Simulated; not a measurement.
# PIn, Hartree-Fock: a self-consistent calculation at fixed positions

Program: an electronic-structure code (development build), plane waves with its own PAW datasets. The cell matches entry 1538565 of the Crystallography Open Database, at 1.026 times its volume per atom.

## Input

Lengths are in Å, energies in eV and positions fractional. Keys for the starting density, mixing and convergence are left out.

```yaml
crystal:
  lattice:
    - [0.0, 2.88003, 2.88003]
    - [2.88003, 0.0, 2.88003]
    - [2.88003, 2.88003, 0.0]
  atoms:
    - { symbol: P, position: [0.5, 0.5, 0.5] }
    - { symbol: In, position: [0.0, 0.0, 0.0] }
kpoints:
  mp_grid: { grid: [3, 3, 3], shift: [0, 0, 0] }
magnetization:
  spin_polarized: false
scf:
  occupations: { method: fermi_dirac }
hamiltonian:
  pseudopotentials: { kind: paw }
  xc: hf
basis:
  ecutwfc: 420
```

## Result

The hybrid ran on the mesh above. Its free energy and density were then corrected to a 5×5×5 mesh, by adding the change that a PBE run showed between the two meshes.

- Free energy: -6281.0552 eV per cell, -3140.5276 eV per atom (its zero depends on the PAW datasets)
- Valence electrons: 18
- k-points at the start of the run: 4
- Spin: not polarised

Electrons near each atom are the smooth valence density's integral over a sphere (radii in Å: P 1.39, In 1.40). The spheres may overlap, only waves up to 11 Å⁻¹ are summed, and the values aren't ionic charges.

| Atom | Electrons |
|---|---|
| P 1 | 4.51 |
| In 2 | 10.97 |

Long-wave Fourier components of the smooth valence density, as its integral over the cell times exp(-iG·r), in electrons:

| h k l | d, Å | Re | Im |
|---|---|---|---|
| 0 0 1 | 3.326 | 5.78 | 0.00 |
| 0 1 0 | 3.326 | 5.78 | 0.00 |
| 1 0 0 | 3.326 | 5.78 | 0.00 |
| 1 1 1 | 3.326 | 5.78 | 0.00 |
| 0 1 1 | 2.880 | 8.82 | 0.00 |
| 1 0 1 | 2.880 | 8.82 | 0.00 |
| 1 1 0 | 2.880 | 8.82 | 0.00 |
| 0 1 -1 | 2.037 | 5.24 | 0.00 |
| 1 0 -1 | 2.037 | 5.24 | 0.00 |
| 1 1 2 | 2.037 | 5.24 | 0.00 |
| 1 2 1 | 2.037 | 5.24 | 0.00 |
| 1 -1 0 | 2.037 | 5.24 | 0.00 |
| 2 1 1 | 2.037 | 5.24 | 0.00 |
| 0 1 2 | 1.737 | 4.05 | 0.00 |

This state isn't known to be the ground state.
